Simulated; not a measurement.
# S3BSr, a composed functional: a self-consistent calculation at fixed positions

Program: an electronic-structure code (development build), plane waves with its own PAW datasets. The cell is a known structure type with other elements put in, at an estimated volume. It was generated, and needn't be a real material.

## Input

Lengths are in Å, energies in eV and positions fractional. Keys for the starting density, mixing and convergence are left out.

```yaml
crystal:
  lattice:
    - [4.411704, 0.0, 0.0]
    - [0.0, 4.411704, 0.0]
    - [0.0, 0.0, 4.411704]
  atoms:
    - { symbol: S, position: [0.5, 0.0, 0.0] }
    - { symbol: S, position: [0.0, 0.5, 0.0] }
    - { symbol: S, position: [0.0, 0.0, 0.5] }
    - { symbol: B, position: [0.0, 0.0, 0.0] }
    - { symbol: Sr, position: [0.5, 0.5, 0.5] }
kpoints:
  mp_grid: { grid: [3, 3, 3], shift: [0, 0, 0] }
magnetization:
  spin_polarized: false
scf:
  occupations: { method: cold, width: 0.2776 }
hamiltonian:
  pseudopotentials: { kind: paw }
  xc: { preset: r2scan0, exx: 0.2 }
basis:
  ecutwfc: 500
```

## Result

The hybrid ran on the mesh above. Its free energy and density were then corrected to a 4×4×4 mesh, by adding the change that an r2SCAN run showed between the two meshes.

- Free energy: -6429.7583 eV per cell, -1285.9517 eV per atom (its zero depends on the PAW datasets)
- Valence electrons: 31
- k-points at the start of the run: 4
- Spin: not polarised

Electrons near each atom are the smooth valence density's integral over a sphere (radii in Å: S 1.32, B 1.15, Sr 1.40). The spheres may overlap, only waves up to 11 Å⁻¹ are summed, and the values aren't ionic charges.

| Atom | Electrons |
|---|---|
| S 1 | 5.36 |
| S 2 | 5.36 |
| S 3 | 5.36 |
| B 4 | 2.46 |
| Sr 5 | 8.02 |

Long-wave Fourier components of the smooth valence density, as its integral over the cell times exp(-iG·r), in electrons:

| h k l | d, Å | Re | Im |
|---|---|---|---|
| 0 0 1 | 4.412 | -0.61 | 0.00 |
| 0 1 0 | 4.412 | -0.61 | 0.00 |
| 1 0 0 | 4.412 | -0.61 | 0.00 |
| 0 1 1 | 3.119 | 3.17 | 0.00 |
| 0 1 -1 | 3.119 | 3.17 | 0.00 |
| 1 0 1 | 3.119 | 3.17 | 0.00 |
| 1 0 -1 | 3.119 | 3.17 | 0.00 |
| 1 1 0 | 3.119 | 3.17 | 0.00 |
| 1 -1 0 | 3.119 | 3.17 | 0.00 |
| 1 1 1 | 2.547 | -8.46 | 0.00 |
| 1 1 -1 | 2.547 | -8.46 | 0.00 |
| 1 -1 1 | 2.547 | -8.46 | 0.00 |
| 1 -1 -1 | 2.547 | -8.46 | 0.00 |
| 0 0 2 | 2.206 | 6.98 | 0.00 |

This state isn't known to be the ground state.
